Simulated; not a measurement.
# Ca4Au4Ge4, PBE: a self-consistent calculation at fixed positions

Program: an electronic-structure code (development build), plane waves with its own PAW datasets. The cell is a known structure type with other elements put in, then strained and with its atoms displaced. It was generated, and needn't be a real material.

## Input

Lengths are in Å, energies in eV and positions fractional. Keys for the starting density, mixing and convergence are left out.

```yaml
crystal:
  lattice:
    - [4.346813, 0.000736, 0.050608]
    - [-2.172769, 3.80242, -0.026358]
    - [0.207403, -0.004987, 17.002537]
  atoms:
    - { symbol: Ca, position: [0.009, 0.022935, 0.252467] }
    - { symbol: Ca, position: [0.987694, 0.986628, 0.751422] }
    - { symbol: Au, position: [0.34515, 0.658677, 0.147129] }
    - { symbol: Au, position: [0.662161, 0.329942, 0.651558] }
    - { symbol: Au, position: [0.361976, 0.700513, 0.353657] }
    - { symbol: Au, position: [0.661782, 0.336731, 0.850786] }
    - { symbol: Ge, position: [0.347411, 0.63831, 0.611648] }
    - { symbol: Ge, position: [0.674593, 0.325464, 0.116136] }
    - { symbol: Ge, position: [0.34048, 0.661656, 0.883123] }
    - { symbol: Ge, position: [0.677957, 0.3455, 0.380719] }
    - { symbol: Ca, position: [0.955652, 0.997935, 0.008138] }
    - { symbol: Ca, position: [0.984649, 0.0057, 0.499658] }
kpoints:
  mp_grid: { grid: [5, 5, 1], shift: [0.0, 0.0, 0.0] }
magnetization:
  spin_polarized: false
scf:
  occupations: { method: gaussian, width: 0.2719 }
  lower_state_search: "off"
hamiltonian:
  pseudopotentials: { kind: paw }
  xc: pbe
basis:
  ecutwfc: 420
```

## Result

- Free energy: -77051.9231 eV per cell, -6420.9936 eV per atom (its zero depends on the PAW datasets)
- Energy extrapolated to zero smearing: -77051.8261 eV per cell
- Valence electrons: 172
- k-points at the start of the run: 13
- Spin: not polarised

Electrons near each atom are the smooth valence density's integral over a sphere (radii in Å: Ca 1.40, Au 1.40, Ge 1.40). The spheres may overlap, only waves up to 11 Å⁻¹ are summed, and the values aren't ionic charges.

| Atom | Electrons |
|---|---|
| Ca 1 | 8.45 |
| Ca 2 | 8.45 |
| Au 3 | 17.97 |
| Au 4 | 17.93 |
| Au 5 | 17.99 |
| Au 6 | 17.96 |
| Ge 7 | 12.96 |
| Ge 8 | 13.02 |
| Ge 9 | 12.97 |
| Ge 10 | 13.01 |
| Ca 11 | 8.38 |
| Ca 12 | 8.39 |

Long-wave Fourier components of the smooth valence density, as its integral over the cell times exp(-iG·r), in electrons:

| h k l | d, Å | Re | Im |
|---|---|---|---|
| 0 0 1 | 16.999 | -0.04 | -0.45 |
| 0 0 2 | 8.499 | -14.9 | -0.07 |
| 0 0 3 | 5.666 | -0.24 | -2.53 |
| 0 0 4 | 4.250 | -65.0 | -3.48 |
| 0 1 0 | 3.803 | -23.2 | -0.83 |
| 1 0 0 | 3.774 | -27.0 | 5.60 |
| 1 -1 0 | 3.773 | -18.9 | 5.34 |
| 0 1 -1 | 3.712 | -13.9 | 2.26 |
| 0 1 1 | 3.711 | 13.0 | -3.76 |
| 1 0 1 | 3.700 | -11.7 | 0.69 |
| 1 -1 1 | 3.700 | 13.2 | 2.76 |
| 1 0 -1 | 3.668 | 12.7 | 1.07 |
| 1 -1 -1 | 3.667 | -15.0 | -1.46 |
| 1 0 2 | 3.476 | 5.29 | -0.76 |

This state isn't known to be the ground state.
